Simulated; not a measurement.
# F6SnAu, PBE: a self-consistent calculation at fixed positions

Program: an electronic-structure code (development build), plane waves with its own PAW datasets. The cell is a known structure type with other elements put in, then strained and with its atoms displaced. It was generated, and needn't be a real material.

## Input

Lengths are in Å, energies in eV and positions fractional. Keys for the starting density, mixing and convergence are left out.

```yaml
crystal:
  lattice:
    - [3.014051, 1.492784, 4.275136]
    - [-2.219004, 4.513214, -0.027824]
    - [-2.447966, 1.458622, 4.249655]
  atoms:
    - { symbol: F, position: [0.752026, 0.253419, 0.113394] }
    - { symbol: F, position: [0.266178, 0.762555, 0.873171] }
    - { symbol: F, position: [0.73317, 0.62193, 0.52001] }
    - { symbol: F, position: [0.272876, 0.411065, 0.46262] }
    - { symbol: Sn, position: [0.485549, 0.525275, 0.991141] }
    - { symbol: Au, position: [0.002147, 0.989649, 0.999045] }
    - { symbol: F, position: [0.227101, 0.110305, 0.151759] }
    - { symbol: F, position: [0.760785, 0.880781, 0.828658] }
kpoints:
  mp_grid: { grid: [4, 4, 5], shift: [0.5, 0.0, 0.0] }
magnetization:
  spin_polarized: false
scf:
  occupations: { method: fermi_dirac, width: 0.0148 }
  lower_state_search: "off"
hamiltonian:
  pseudopotentials: { kind: paw }
  xc: pbe
basis:
  ecutwfc: 420
```

## Result

- Free energy: -24018.1817 eV per cell, -3002.2727 eV per atom (its zero depends on the PAW datasets)
- Energy extrapolated to zero smearing: -24018.1799 eV per cell
- Valence electrons: 75
- k-points at the start of the run: 40
- Spin: not polarised

Electrons near each atom are the smooth valence density's integral over a sphere (radii in Å: F 0.96, Sn 1.40, Au 1.40). The spheres may overlap, only waves up to 11 Å⁻¹ are summed, and the values aren't ionic charges.

| Atom | Electrons |
|---|---|
| F 1 | 6.75 |
| F 2 | 6.91 |
| F 3 | 6.78 |
| F 4 | 6.77 |
| Sn 5 | 13.36 |
| Au 6 | 18.34 |
| F 7 | 6.77 |
| F 8 | 6.80 |

Long-wave Fourier components of the smooth valence density, as its integral over the cell times exp(-iG·r), in electrons:

| h k l | d, Å | Re | Im |
|---|---|---|---|
| 1 0 0 | 4.624 | 3.86 | -0.97 |
| 0 1 0 | 4.284 | 4.48 | 3.74 |
| 1 0 1 | 4.267 | 2.23 | -2.64 |
| 0 1 1 | 4.141 | 2.54 | 1.48 |
| 0 0 1 | 3.857 | 26.4 | 0.72 |
| 1 -1 0 | 3.696 | 27.8 | 2.10 |
| 1 1 1 | 3.675 | 27.9 | -2.01 |
| 1 1 0 | 2.781 | 17.3 | -0.81 |
| 1 -1 -1 | 2.710 | 11.9 | 0.10 |
| 2 0 1 | 2.710 | 13.0 | 1.30 |
| 1 -1 1 | 2.628 | 2.08 | 0.24 |
| 1 1 2 | 2.554 | 5.97 | 0.16 |
| 0 2 1 | 2.513 | 0.83 | -0.81 |
| 1 0 -1 | 2.404 | 7.29 | -0.17 |

This state isn't known to be the ground state.
